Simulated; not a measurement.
# Co2O4Pd2, r2SCAN: a self-consistent calculation at fixed positions

Program: an electronic-structure code (development build), plane waves with its own PAW datasets. The cell is a known structure type with other elements put in, at an estimated volume. It was generated, and needn't be a real material.

## Input

Lengths are in Å, energies in eV and positions fractional. Keys for the starting density, mixing and convergence are left out.

```yaml
crystal:
  lattice:
    - [1.470764, 2.547437, 0.0]
    - [-1.470764, 2.547437, 0.0]
    - [0.0, 0.0, 11.997446]
  atoms:
    - { symbol: Co, position: [0.0, 0.0, 0.0] }
    - { symbol: Co, position: [0.0, 0.0, 0.5] }
    - { symbol: O, position: [0.3333, 0.3334, 0.0833] }
    - { symbol: O, position: [0.6666, 0.6667, 0.5833] }
    - { symbol: O, position: [0.3333, 0.3334, 0.4167] }
    - { symbol: O, position: [0.6667, 0.6667, 0.9167] }
    - { symbol: Pd, position: [0.3333, 0.3334, 0.25] }
    - { symbol: Pd, position: [0.6666, 0.6667, 0.75] }
kpoints:
  mp_grid: { grid: [7, 7, 2], shift: [0.0, 0.0, 0.0] }
magnetization:
  spin_polarized: false
scf:
  occupations: { method: fermi_dirac }
  lower_state_search: "off"
hamiltonian:
  pseudopotentials: { kind: paw }
  xc: r2scan
basis:
  ecutwfc: 500
```

## Result

- Free energy: -26506.4996 eV per cell, -3313.3124 eV per atom (its zero depends on the PAW datasets)
- Energy extrapolated to zero smearing: -26506.4534 eV per cell
- Valence electrons: 94
- k-points at the start of the run: 50
- Spin: not polarised

Electrons near each atom are the smooth valence density's integral over a sphere (radii in Å: Co 1.39, O 0.95, Pd 1.40). The spheres may overlap, only waves up to 11 Å⁻¹ are summed, and the values aren't ionic charges.

| Atom | Electrons |
|---|---|
| Co 1 | 17.35 |
| Co 2 | 17.35 |
| O 3 | 5.71 |
| O 4 | 5.71 |
| O 5 | 5.71 |
| O 6 | 5.71 |
| Pd 7 | 17.30 |
| Pd 8 | 17.30 |

Long-wave Fourier components of the smooth valence density, as its integral over the cell times exp(-iG·r), in electrons:

| h k l | d, Å | Re | Im |
|---|---|---|---|
| 0 0 2 | 5.999 | 10.2 | 0.00 |
| 0 0 4 | 2.999 | 39.4 | 0.00 |
| 0 1 0 | 2.547 | 5.00 | 0.01 |
| 1 0 0 | 2.547 | 5.00 | 0.00 |
| 1 1 0 | 2.547 | 5.01 | 0.00 |
| 0 1 1 | 2.492 | -23.5 | 0.01 |
| 0 1 -1 | 2.492 | 23.5 | -0.01 |
| 1 0 1 | 2.492 | -23.5 | -0.01 |
| 1 0 -1 | 2.492 | 23.5 | 0.01 |
| 1 1 1 | 2.492 | 23.5 | 0.00 |
| 1 1 -1 | 2.492 | -23.5 | 0.00 |
| 0 1 2 | 2.345 | 27.1 | 0.00 |
| 0 1 -2 | 2.345 | 27.1 | 0.00 |
| 1 0 2 | 2.345 | 27.1 | 0.00 |

This state isn't known to be the ground state.
